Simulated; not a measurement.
# Ag3Br3, PBE: a self-consistent calculation at fixed positions

Program: an electronic-structure code (development build), plane waves with its own PAW datasets. The cell is a stack of two films. It was generated, and needn't be a real material.

## Input

Lengths are in Å, energies in eV and positions fractional. Keys for the starting density, mixing and convergence are left out.

```yaml
crystal:
  lattice:
    - [4.115792, 0.004025, 0.020942]
    - [-2.061382, -3.521799, -0.002919]
    - [0.052716, -0.02195, 10.290275]
  atoms:
    - { symbol: Ag, position: [0.238909, 0.773586, 0.098043] }
    - { symbol: Br, position: [0.95091, 0.105699, 0.235011] }
    - { symbol: Ag, position: [0.6588, 0.94912, 0.424316] }
    - { symbol: Ag, position: [0.956255, 0.576676, 0.733564] }
    - { symbol: Br, position: [0.310067, 0.260384, 0.58142] }
    - { symbol: Br, position: [0.671059, 0.936771, 0.901898] }
kpoints:
  mp_grid: { grid: [5, 5, 2], shift: [0.5, 0.0, 0.5] }
magnetization:
  spin_polarized: false
scf:
  occupations: { method: fermi_dirac }
  lower_state_search: "off"
hamiltonian:
  pseudopotentials: { kind: paw }
  xc: pbe
basis:
  ecutwfc: 420
```

## Result

- Free energy: -31122.0772 eV per cell, -5187.0129 eV per atom (its zero depends on the PAW datasets)
- Energy extrapolated to zero smearing: -31122.0771 eV per cell
- Valence electrons: 78
- k-points at the start of the run: 25
- Spin: not polarised

Electrons near each atom are the smooth valence density's integral over a sphere (radii in Å: Ag 1.40, Br 1.40). The spheres may overlap, only waves up to 11 Å⁻¹ are summed, and the values aren't ionic charges.

| Atom | Electrons |
|---|---|
| Ag 1 | 17.98 |
| Br 2 | 6.38 |
| Ag 3 | 18.16 |
| Ag 4 | 17.88 |
| Br 5 | 6.09 |
| Br 6 | 6.10 |

Long-wave Fourier components of the smooth valence density, as its integral over the cell times exp(-iG·r), in electrons:

| h k l | d, Å | Re | Im |
|---|---|---|---|
| 0 0 1 | 10.290 | -2.91 | -0.26 |
| 0 0 2 | 5.145 | -1.77 | -5.88 |
| 1 -1 0 | 3.556 | -22.2 | 6.52 |
| 1 0 0 | 3.550 | 7.27 | 2.56 |
| 0 1 0 | 3.520 | 8.95 | 20.2 |
| 0 0 3 | 3.430 | -3.60 | -29.6 |
| 1 -1 1 | 3.368 | 5.24 | -10.3 |
| 1 0 1 | 3.367 | 0.57 | -5.24 |
| 1 -1 -1 | 3.354 | -24.7 | -8.02 |
| 1 0 -1 | 3.345 | 11.4 | -27.3 |
| 0 1 1 | 3.335 | -3.28 | -9.61 |
| 0 1 -1 | 3.326 | -7.80 | 30.3 |
| 1 0 2 | 2.937 | -42.6 | -12.3 |
| 1 -1 2 | 2.934 | -14.2 | 20.8 |

This state isn't known to be the ground state.
